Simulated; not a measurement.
# Na20S4Co4O8, a composed functional: a self-consistent calculation at fixed positions

Program: an electronic-structure code (development build), plane waves with its own PAW datasets. The cell is a slab in vacuum. It was generated, and needn't be a real material.

## Input

Lengths are in Å, energies in eV and positions fractional. Keys for the starting density, mixing and convergence are left out.

```yaml
crystal:
  lattice:
    - [4.387598, 0.0, 0.0]
    - [0.272753, -4.624699, 0.0]
    - [0.0, 0.0, 48.60470553]
  atoms:
    - { symbol: Na, position: [0.017618, 0.00855, 0.2239942] }
    - { symbol: Na, position: [0.993638, 0.989936, 0.39580931] }
    - { symbol: Na, position: [0.023621, 0.96428, 0.57041388] }
    - { symbol: Na, position: [0.005891, 0.939044, 0.74226484] }
    - { symbol: S, position: [0.468237, 0.475901, 0.22513848] }
    - { symbol: S, position: [0.488376, 0.473579, 0.3959754] }
    - { symbol: S, position: [0.496535, 0.491376, 0.57093663] }
    - { symbol: S, position: [0.529734, 0.449622, 0.73999288] }
    - { symbol: Na, position: [0.506369, 0.000794, 0.18244607] }
    - { symbol: Na, position: [0.511063, 0.002747, 0.35405838] }
    - { symbol: Na, position: [0.498356, 0.953582, 0.52888324] }
    - { symbol: Na, position: [0.500224, 0.932111, 0.7011267] }
    - { symbol: Na, position: [0.997677, 0.498194, 0.18242422] }
    - { symbol: Na, position: [0.024218, 0.486578, 0.35629537] }
    - { symbol: Na, position: [0.033389, 0.429751, 0.52804055] }
    - { symbol: Na, position: [0.014387, 0.44741, 0.69940022] }
    - { symbol: Na, position: [0.517993, 0.984439, 0.26600825] }
    - { symbol: Na, position: [0.541558, 0.965111, 0.43890995] }
    - { symbol: Na, position: [0.49598, 0.976663, 0.61308356] }
    - { symbol: Na, position: [0.521713, 0.954843, 0.78237496] }
    - { symbol: Na, position: [0.999586, 0.506036, 0.26542256] }
    - { symbol: Na, position: [0.019727, 0.441635, 0.43936102] }
    - { symbol: Na, position: [0.997106, 0.455081, 0.61067524] }
    - { symbol: Na, position: [0.999032, 0.426009, 0.7846845] }
    - { symbol: Co, position: [0.987962, 0.997386, 0.31172351] }
    - { symbol: Co, position: [0.020512, 0.964908, 0.48437607] }
    - { symbol: Co, position: [0.010184, 0.94996, 0.65636165] }
    - { symbol: Co, position: [0.013395, 0.92924, 0.82511981] }
    - { symbol: O, position: [0.987949, 0.983524, 0.17488019] }
    - { symbol: O, position: [0.031465, 0.977808, 0.34927321] }
    - { symbol: O, position: [0.994488, 0.960928, 0.52175706] }
    - { symbol: O, position: [0.042891, 0.979224, 0.69617543] }
    - { symbol: O, position: [0.008745, 0.976403, 0.27241325] }
    - { symbol: O, position: [0.006542, 0.975928, 0.44712184] }
    - { symbol: O, position: [0.01543, 0.958659, 0.61401192] }
    - { symbol: O, position: [0.019228, 0.912563, 0.79098722] }
kpoints:
  mp_grid: { grid: [4, 4, 1], shift: [0.0, 0.0, 0.0] }
magnetization:
  spin_polarized: false
scf:
  occupations: { method: fermi_dirac }
  lower_state_search: "off"
hamiltonian:
  pseudopotentials: { kind: paw }
  xc: { exchange: b88, correlation: lyp }
efield:
  axis: 3
  dipole_correction: true
basis:
  ecutwfc: 420
```

## Result

- Free energy: -58521.9281 eV per cell, -1625.6091 eV per atom (its zero depends on the PAW datasets)
- Energy extrapolated to zero smearing: -58521.1545 eV per cell
- Valence electrons: 320
- k-points at the start of the run: 10
- Spin: not polarised

Electrons near each atom are the smooth valence density's integral over a sphere (radii in Å: Na 1.40, S 1.32, Co 1.39, O 0.95). The spheres may overlap, only waves up to 11 Å⁻¹ are summed, and the values aren't ionic charges.

| Atom | Electrons |
|---|---|
| Na 1 | 8.34 |
| Na 2 | 8.33 |
| Na 3 | 8.44 |
| Na 4 | 8.36 |
| S 5 | 5.27 |
| S 6 | 5.28 |
| S 7 | 5.28 |
| S 8 | 5.28 |
| Na 9 | 8.44 |
| Na 10 | 8.48 |
| Na 11 | 8.45 |
| Na 12 | 8.55 |
| Na 13 | 8.34 |
| Na 14 | 8.38 |
| Na 15 | 8.38 |
| Na 16 | 8.42 |
| Na 17 | 8.46 |
| Na 18 | 8.47 |
| Na 19 | 8.49 |
| Na 20 | 8.42 |
| Na 21 | 8.40 |
| Na 22 | 8.38 |
| Na 23 | 8.39 |
| Na 24 | 8.36 |
| Co 25 | 16.78 |
| Co 26 | 17.03 |
| Co 27 | 16.41 |
| Co 28 | 16.89 |
| O 29 | 5.52 |
| O 30 | 5.66 |
| O 31 | 5.66 |
| O 32 | 5.64 |
| O 33 | 5.62 |
| O 34 | 5.66 |
| O 35 | 5.62 |
| O 36 | 5.75 |

Long-wave Fourier components of the smooth valence density, as its integral over the cell times exp(-iG·r), in electrons:

| h k l | d, Å | Re | Im |
|---|---|---|---|
| 0 0 1 | 48.605 | -122 | 1.80 |
| 0 0 2 | 24.302 | -69.3 | 0.27 |
| 0 0 3 | 16.202 | -10.6 | -0.38 |
| 0 0 4 | 12.151 | 25.7 | -2.58 |
| 0 0 5 | 9.721 | 27.1 | -0.23 |
| 0 0 6 | 8.101 | 20.0 | 6.11 |
| 0 0 7 | 6.944 | -15.9 | -1.67 |
| 0 0 8 | 6.076 | -24.6 | -2.04 |
| 0 0 9 | 5.401 | -14.7 | -10.1 |
| 0 0 10 | 4.861 | 9.98 | 3.27 |
| 0 1 0 | 4.625 | 113 | 21.6 |
| 0 1 1 | 4.604 | -56.7 | 0.42 |
| 0 1 -1 | 4.604 | -30.3 | -9.69 |
| 0 1 2 | 4.543 | -21.2 | 1.57 |

This state isn't known to be the ground state.
